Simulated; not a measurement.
# Zn2Te2N4H8, a composed functional: a self-consistent calculation at fixed positions

Program: an electronic-structure code (development build), plane waves with its own PAW datasets. The cell is strained, with displaced atoms. It was generated, and needn't be a real material.

## Input

Lengths are in Å, energies in eV and positions fractional. Keys for the starting density, mixing and convergence are left out.

```yaml
crystal:
  lattice:
    - [4.137946, -0.00071, 0.025724]
    - [-0.001161, 6.872825, -0.000488]
    - [-1.066818, -0.000319, 7.143479]
  atoms:
    - { symbol: Zn, position: [0.774561, 0.966575, 0.553382] }
    - { symbol: Zn, position: [0.233373, 0.45915, 0.465411] }
    - { symbol: Te, position: [0.777455, 0.327645, 0.63634] }
    - { symbol: Te, position: [0.215328, 0.833816, 0.379405] }
    - { symbol: "N", position: [0.84105, 0.825066, 0.817535] }
    - { symbol: "N", position: [0.140952, 0.338511, 0.200209] }
    - { symbol: H, position: [0.798461, 0.701297, 0.814767] }
    - { symbol: H, position: [0.194795, 0.189814, 0.204878] }
    - { symbol: H, position: [0.064877, 0.87614, 0.878572] }
    - { symbol: H, position: [0.952003, 0.369866, 0.115057] }
    - { symbol: "N", position: [0.624618, 0.915875, 0.927136] }
    - { symbol: "N", position: [0.42738, 0.426659, 0.068232] }
    - { symbol: H, position: [0.548348, 0.043342, 0.914414] }
    - { symbol: H, position: [0.399291, 0.534856, 0.076519] }
    - { symbol: H, position: [0.754834, 0.873207, 0.05744] }
    - { symbol: H, position: [0.250954, 0.385688, 0.942956] }
kpoints:
  mp_grid: { grid: [5, 3, 3], shift: [0.5, 0.0, 0.0] }
magnetization:
  spin_polarized: false
scf:
  occupations: { method: fermi_dirac }
  lower_state_search: "off"
hamiltonian:
  pseudopotentials: { kind: paw }
  xc:
    exchange: { pbe: { weight: 1.0, kappa: 0.74, mu: 0.1895 } }
    correlation: lyp
basis:
  ecutwfc: 420
```

## Result

- Free energy: -22158.5665 eV per cell, -1384.9104 eV per atom (its zero depends on the PAW datasets)
- Energy extrapolated to zero smearing: -22158.5665 eV per cell
- Valence electrons: 84
- k-points at the start of the run: 23
- Spin: not polarised

Electrons near each atom are the smooth valence density's integral over a sphere (radii in Å: Zn 1.40, Te 1.40, N 1.02, H 0.66). The spheres may overlap, only waves up to 11 Å⁻¹ are summed, and the values aren't ionic charges.

| Atom | Electrons |
|---|---|
| Zn 1 | 11.44 |
| Zn 2 | 11.42 |
| Te 3 | 14.30 |
| Te 4 | 14.28 |
| N 5 | 5.69 |
| N 6 | 5.25 |
| H 7 | 1.30 |
| H 8 | 0.91 |
| H 9 | 0.94 |
| H 10 | 1.10 |
| N 11 | 5.58 |
| N 12 | 5.33 |
| H 13 | 1.13 |
| H 14 | 1.62 |
| H 15 | 0.90 |
| H 16 | 0.81 |

Long-wave Fourier components of the smooth valence density, as its integral over the cell times exp(-iG·r), in electrons:

| h k l | d, Å | Re | Im |
|---|---|---|---|
| 0 0 1 | 7.150 | -24.4 | 2.17 |
| 0 1 0 | 6.873 | 0.13 | -0.28 |
| 0 1 -1 | 4.955 | -5.39 | -3.62 |
| 0 1 1 | 4.955 | 3.98 | 4.83 |
| 1 0 0 | 4.096 | 5.75 | 1.17 |
| 1 0 -1 | 3.793 | 19.9 | 2.52 |
| 0 0 2 | 3.575 | 14.7 | -0.89 |
| 1 -1 0 | 3.519 | -4.33 | 14.5 |
| 1 1 0 | 3.518 | 6.57 | 15.3 |
| 0 2 0 | 3.436 | 5.37 | 39.9 |
| 1 0 1 | 3.355 | -36.2 | 1.93 |
| 1 -1 -1 | 3.321 | 12.6 | -2.98 |
| 1 1 -1 | 3.321 | -10.6 | -3.67 |
| 0 1 -2 | 3.172 | 22.7 | -7.22 |

This state isn't known to be the ground state.
